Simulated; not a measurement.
# Pd3Zr, PBE: a self-consistent calculation at fixed positions

Program: an electronic-structure code (development build), plane waves with its own PAW datasets. The cell is a known structure type with other elements put in, at an estimated volume. It was generated, and needn't be a real material.

## Input

Lengths are in Å, energies in eV and positions fractional. Keys for the starting density, mixing and convergence are left out.

```yaml
crystal:
  lattice:
    - [0.0, 3.90279, 0.0]
    - [3.90279, 0.0, 0.0]
    - [1.951395, 1.951395, -4.012431]
  atoms:
    - { symbol: Pd, position: [0.75, 0.25, 0.5] }
    - { symbol: Pd, position: [0.25, 0.75, 0.5] }
    - { symbol: Zr, position: [0.0, 0.0, 0.0] }
    - { symbol: Pd, position: [0.5, 0.5, 0.0] }
kpoints:
  mp_grid: { grid: [5, 5, 5], shift: [0.0, 0.0, 0.5] }
magnetization:
  spin_polarized: false
scf:
  occupations: { method: fermi_dirac, width: 0.1193 }
  lower_state_search: "off"
hamiltonian:
  pseudopotentials: { kind: paw }
  xc: pbe
basis:
  ecutwfc: 420
```

## Result

- Free energy: -25105.2962 eV per cell, -6276.3241 eV per atom (its zero depends on the PAW datasets)
- Energy extrapolated to zero smearing: -25105.2498 eV per cell
- Valence electrons: 66
- k-points at the start of the run: 18
- Spin: not polarised

Electrons near each atom are the smooth valence density's integral over a sphere (radii in Å: Pd 1.40, Zr 1.40). The spheres may overlap, only waves up to 11 Å⁻¹ are summed, and the values aren't ionic charges.

| Atom | Electrons |
|---|---|
| Pd 1 | 17.54 |
| Pd 2 | 17.54 |
| Zr 3 | 10.20 |
| Pd 4 | 17.55 |

Long-wave Fourier components of the smooth valence density, as the integral over the cell of the density times exp(-iG·r), in electrons:

| h k l | d, Å | Re | Im |
|---|---|---|---|
| 0 0 1 | 4.012 | -6.26 | 0.00 |
| 0 1 0 | 3.510 | -6.04 | 0.00 |
| 0 1 1 | 3.510 | -6.04 | 0.00 |
| 1 0 0 | 3.510 | -6.04 | 0.00 |
| 1 0 1 | 3.510 | -6.04 | 0.00 |
| 1 1 1 | 2.760 | -5.49 | 0.00 |
| 1 -1 0 | 2.760 | -5.49 | 0.00 |
| 1 1 0 | 2.274 | 30.4 | 0.00 |
| 1 1 2 | 2.274 | 30.4 | 0.00 |
| 1 -1 1 | 2.274 | 30.4 | 0.00 |
| 1 -1 -1 | 2.274 | 30.4 | 0.00 |
| 0 1 2 | 2.206 | -4.72 | 0.00 |
| 0 1 -1 | 2.206 | -4.72 | 0.00 |
| 1 0 2 | 2.206 | -4.72 | 0.00 |

This state isn't known to be the ground state.
